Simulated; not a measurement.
# PdMn3N, HSE06: a self-consistent calculation at fixed positions

Program: an electronic-structure code (development build), plane waves with its own PAW datasets. The cell is a known structure type with other elements put in, then strained and with its atoms displaced. It was generated, and needn't be a real material.

## Input

Lengths are in Å, energies in eV and positions fractional. Keys for the starting density, mixing and convergence are left out.

```yaml
crystal:
  lattice:
    - [3.925265, -0.00448, 0.007435]
    - [-0.00448, 3.975847, 0.023587]
    - [0.007435, 0.023587, 3.940081]
  atoms:
    - { symbol: Pd, position: [0.955932, 0.992249, 0.945418], spin: 1.0 }
    - { symbol: Mn, position: [0.982979, 0.475994, 0.491891], spin: 4.5 }
    - { symbol: Mn, position: [0.447729, 0.029464, 0.480732], spin: 4.5 }
    - { symbol: Mn, position: [0.548402, 0.514977, 0.996368], spin: 4.5 }
    - { symbol: "N", position: [0.459967, 0.481561, 0.511778] }
kpoints:
  mp_grid: { grid: [3, 3, 3], shift: [0, 0, 0] }
magnetization:
  spin_polarized: true
scf:
  occupations: { method: fermi_dirac }
hamiltonian:
  pseudopotentials: { kind: paw }
  xc: hse06
basis:
  ecutwfc: 420
```

## Result

The hybrid ran on the mesh above. Its free energy and density were then corrected to a 5×5×5 mesh, by adding the change that a PBE run showed between the two meshes.

- Free energy: -19054.7314 eV per cell, -3810.9463 eV per atom (its zero depends on the PAW datasets)
- Valence electrons: 68
- k-points at the start of the run: 14
- Spin: collinear
- Total spin moment of the cell: about 3.9 μB

Electrons near each atom are the smooth valence density's integral over a sphere (radii in Å: Pd 1.40, Mn 1.40, N 1.02). The spheres may overlap, only waves up to 11 Å⁻¹ are summed, and the values aren't ionic charges. The spin moments are the program's own, from other spheres that don't overlap.

| Atom | Electrons | Spin moment, μB |
|---|---|---|
| Pd 1 | 17.56 | 0.10 |
| Mn 2 | 14.86 | -3.31 |
| Mn 3 | 14.87 | 3.25 |
| Mn 4 | 14.75 | 3.49 |
| N 5 | 5.26 | -0.05 |

Long-wave Fourier components of the smooth valence density, as its integral over the cell times exp(-iG·r), in electrons:

| h k l | d, Å | Re | Im |
|---|---|---|---|
| 0 1 0 | 3.976 | -1.91 | -2.67 |
| 0 0 1 | 3.940 | -2.62 | 3.24 |
| 1 0 0 | 3.925 | -1.23 | 3.82 |
| 0 1 1 | 2.815 | 3.37 | 7.74 |
| 1 -1 0 | 2.796 | 5.10 | -3.58 |
| 1 1 0 | 2.790 | 3.17 | -3.05 |
| 1 0 1 | 2.786 | 1.73 | 12.4 |
| 0 1 -1 | 2.782 | 4.26 | 2.57 |
| 1 0 -1 | 2.775 | 4.41 | 4.99 |
| 1 1 1 | 2.289 | 28.7 | 6.42 |
| 1 -1 -1 | 2.287 | 30.8 | -1.07 |
| 1 -1 1 | 2.274 | 28.4 | 8.12 |
| 1 1 -1 | 2.265 | 30.8 | -2.80 |
| 0 2 0 | 1.988 | 30.8 | -0.69 |

This state isn't known to be the ground state.
